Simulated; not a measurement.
# C4B4Tl2, revPBE: a self-consistent calculation at fixed positions

Program: an electronic-structure code (development build), plane waves with its own PAW datasets. The cell is a known structure type with other elements put in, at an estimated volume. It was generated, and needn't be a real material.

## Input

Lengths are in Å, energies in eV and positions fractional. Keys for the starting density, mixing and convergence are left out.

```yaml
crystal:
  lattice:
    - [5.359486, 0.0, 0.0]
    - [0.0, 5.359486, 0.0]
    - [0.0, 0.0, 3.553594]
  atoms:
    - { symbol: C, position: [0.163, 0.663, 0.5] }
    - { symbol: C, position: [0.337, 0.163, 0.5] }
    - { symbol: C, position: [0.837, 0.337, 0.5] }
    - { symbol: C, position: [0.663, 0.837, 0.5] }
    - { symbol: B, position: [0.364, 0.864, 0.5] }
    - { symbol: B, position: [0.136, 0.364, 0.5] }
    - { symbol: B, position: [0.636, 0.136, 0.5] }
    - { symbol: B, position: [0.864, 0.636, 0.5] }
    - { symbol: Tl, position: [0.0, 0.0, 0.0] }
    - { symbol: Tl, position: [0.5, 0.5, 0.0] }
kpoints:
  mp_grid: { grid: [4, 4, 5], shift: [0.0, 0.0, 0.0] }
magnetization:
  spin_polarized: false
scf:
  occupations: { method: fermi_dirac }
  lower_state_search: "off"
hamiltonian:
  pseudopotentials: { kind: paw }
  xc: revpbe
basis:
  ecutwfc: 420
```

## Result

- Free energy: -24536.4539 eV per cell, -2453.6454 eV per atom (its zero depends on the PAW datasets)
- Energy extrapolated to zero smearing: -24536.4098 eV per cell
- Valence electrons: 54
- k-points at the start of the run: 18
- Spin: not polarised

Electrons near each atom are the smooth valence density's integral over a sphere (radii in Å: C 1.06, B 1.15, Tl 1.40). The spheres may overlap, only waves up to 11 Å⁻¹ are summed, and the values aren't ionic charges.

| Atom | Electrons |
|---|---|
| C 1 | 4.26 |
| C 2 | 4.26 |
| C 3 | 4.26 |
| C 4 | 4.26 |
| B 5 | 3.75 |
| B 6 | 3.75 |
| B 7 | 3.75 |
| B 8 | 3.75 |
| Tl 9 | 11.36 |
| Tl 10 | 11.36 |

Long-wave Fourier components of the smooth valence density, as its integral over the cell times exp(-iG·r), in electrons:

| h k l | d, Å | Re | Im |
|---|---|---|---|
| 1 1 0 | 3.790 | 10.8 | 0.00 |
| 1 -1 0 | 3.790 | 10.8 | 0.00 |
| 0 0 1 | 3.554 | -1.87 | 0.00 |
| 0 2 0 | 2.680 | 7.56 | 0.00 |
| 2 0 0 | 2.680 | 7.56 | 0.00 |
| 1 1 1 | 2.592 | 15.7 | 0.00 |
| 1 1 -1 | 2.592 | 15.7 | 0.00 |
| 1 -1 1 | 2.592 | 15.7 | 0.00 |
| 1 -1 -1 | 2.592 | 15.7 | 0.00 |
| 1 2 0 | 2.397 | -2.90 | 0.00 |
| 1 -2 0 | 2.397 | 2.90 | 0.00 |
| 2 1 0 | 2.397 | 2.90 | 0.00 |
| 2 -1 0 | 2.397 | -2.90 | 0.00 |
| 0 2 1 | 2.140 | 11.9 | 0.00 |

This state isn't known to be the ground state.
